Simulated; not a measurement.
# Ga9Os3Hf3, r2SCAN: a self-consistent calculation at fixed positions

Program: an electronic-structure code (development build), plane waves with its own PAW datasets. The cell is a crystal's, with a point defect. It was generated, and needn't be a real material.

## Input

Lengths are in Å, energies in eV and positions fractional. Keys for the starting density, mixing and convergence are left out.

```yaml
crystal:
  lattice:
    - [6.046952, -0.098643, -0.078825]
    - [-0.098643, 6.042078, -0.029155]
    - [-0.078825, -0.029155, 5.999308]
  atoms:
    - { symbol: Ga, position: [0.005062, 0.511508, 0.497182] }
    - { symbol: Os, position: [0.50977, 0.002896, 0.500873] }
    - { symbol: Os, position: [0.509633, 0.521273, 0.981581] }
    - { symbol: Hf, position: [0.478179, 0.003931, 0.992972] }
    - { symbol: Hf, position: [0.008287, 0.484658, 0.001008] }
    - { symbol: Hf, position: [0.967374, 0.009226, 0.52061] }
    - { symbol: Os, position: [0.991096, 0.006689, 0.006578] }
    - { symbol: Ga, position: [0.268935, 0.292534, 0.294037] }
    - { symbol: Ga, position: [0.709397, 0.259207, 0.275806] }
    - { symbol: Ga, position: [0.703055, 0.711724, 0.279512] }
    - { symbol: Ga, position: [0.284251, 0.690534, 0.267024] }
    - { symbol: Ga, position: [0.285384, 0.739853, 0.706534] }
    - { symbol: Ga, position: [0.713601, 0.707325, 0.706692] }
    - { symbol: Ga, position: [0.718513, 0.300238, 0.725128] }
    - { symbol: Ga, position: [0.271407, 0.296051, 0.717413] }
kpoints:
  mp_grid: { grid: [3, 3, 3], shift: [0.5, 0.0, 0.5] }
magnetization:
  spin_polarized: false
scf:
  occupations: { method: fermi_dirac }
  lower_state_search: "off"
hamiltonian:
  pseudopotentials: { kind: paw }
  xc: r2scan
basis:
  ecutwfc: 500
```

## Result

- Free energy: -115504.7160 eV per cell, -7700.3144 eV per atom (its zero depends on the PAW datasets)
- Energy extrapolated to zero smearing: -115504.6448 eV per cell
- Valence electrons: 243
- k-points at the start of the run: 14
- Spin: not polarised

Electrons near each atom are the smooth valence density's integral over a sphere (radii in Å: Ga 1.40, Os 1.40, Hf 1.40). The spheres may overlap, only waves up to 11 Å⁻¹ are summed, and the values aren't ionic charges.

| Atom | Electrons |
|---|---|
| Ga 1 | 12.73 |
| Os 2 | 15.38 |
| Os 3 | 15.46 |
| Hf 4 | 24.17 |
| Hf 5 | 24.25 |
| Hf 6 | 24.24 |
| Os 7 | 14.72 |
| Ga 8 | 12.61 |
| Ga 9 | 12.69 |
| Ga 10 | 12.73 |
| Ga 11 | 12.74 |
| Ga 12 | 12.76 |
| Ga 13 | 12.85 |
| Ga 14 | 12.81 |
| Ga 15 | 12.70 |

Long-wave Fourier components of the smooth valence density, as its integral over the cell times exp(-iG·r), in electrons:

| h k l | d, Å | Re | Im |
|---|---|---|---|
| 1 0 0 | 6.043 | 1.40 | 1.79 |
| 0 1 0 | 6.039 | 3.97 | -2.37 |
| 0 0 1 | 5.997 | 6.50 | 4.40 |
| 1 -1 0 | 4.344 | -16.0 | 11.3 |
| 1 0 -1 | 4.314 | -14.4 | -6.80 |
| 0 1 -1 | 4.278 | -17.7 | -3.40 |
| 0 1 1 | 4.234 | -18.6 | 0.99 |
| 1 1 0 | 4.203 | -15.7 | -1.60 |
| 1 0 1 | 4.202 | -15.9 | -5.61 |
| 1 -1 -1 | 3.537 | -22.2 | -6.67 |
| 1 -1 1 | 3.499 | -12.5 | -1.84 |
| 1 1 -1 | 3.484 | -19.3 | -11.5 |
| 1 1 1 | 3.401 | -8.76 | -6.59 |
| 2 0 0 | 3.022 | 20.3 | 3.27 |

This state isn't known to be the ground state.
